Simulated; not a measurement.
# OLu, PBE: a self-consistent calculation at fixed positions

Program: an electronic-structure code (development build), plane waves with its own PAW datasets. The cell is a known structure type with other elements put in, at an estimated volume. It was generated, and needn't be a real material.

## Input

Lengths are in Å, energies in eV and positions fractional. Keys for the starting density, mixing and convergence are left out.

```yaml
crystal:
  lattice:
    - [3.222813, 0.0, 0.0]
    - [0.0, 3.222813, 0.0]
    - [0.0, 0.0, 3.222813]
  atoms:
    - { symbol: O, position: [0.5, 0.5, 0.5] }
    - { symbol: Lu, position: [0.0, 0.0, 0.0] }
kpoints:
  mp_grid: { grid: [6, 6, 6], shift: [0.5, 0.5, 0.5] }
magnetization:
  spin_polarized: false
scf:
  occupations: { method: methfessel_paxton, width: 0.0168 }
  lower_state_search: "off"
hamiltonian:
  pseudopotentials: { kind: paw }
  xc: pbe
basis:
  ecutwfc: 420
```

## Result

- Free energy: -15300.4411 eV per cell, -7650.2206 eV per atom (its zero depends on the PAW datasets)
- Energy extrapolated to zero smearing: -15300.4410 eV per cell
- Valence electrons: 31
- k-points at the start of the run: 10
- Spin: not polarised

Electrons near each atom are the smooth valence density's integral over a sphere (radii in Å: O 0.95, Lu 1.40). The spheres may overlap, only waves up to 11 Å⁻¹ are summed, and the values aren't ionic charges.

| Atom | Electrons |
|---|---|
| O 1 | 5.47 |
| Lu 2 | 22.83 |

Long-wave Fourier components of the smooth valence density, as the integral over the cell of the density times exp(-iG·r), in electrons:

| h k l | d, Å | Re | Im |
|---|---|---|---|
| 0 0 1 | 3.223 | 13.2 | 0.00 |
| 0 1 0 | 3.223 | 13.2 | 0.00 |
| 1 0 0 | 3.223 | 13.2 | 0.00 |
| 0 1 1 | 2.279 | 17.7 | 0.00 |
| 0 1 -1 | 2.279 | 17.7 | 0.00 |
| 1 0 1 | 2.279 | 17.7 | 0.00 |
| 1 0 -1 | 2.279 | 17.7 | 0.00 |
| 1 1 0 | 2.279 | 17.7 | 0.00 |
| 1 -1 0 | 2.279 | 17.7 | 0.00 |
| 1 1 1 | 1.861 | 8.96 | 0.00 |
| 1 1 -1 | 1.861 | 8.96 | 0.00 |
| 1 -1 1 | 1.861 | 8.96 | 0.00 |
| 1 -1 -1 | 1.861 | 8.96 | 0.00 |
| 0 0 2 | 1.611 | 11.7 | 0.00 |

This state isn't known to be the ground state.
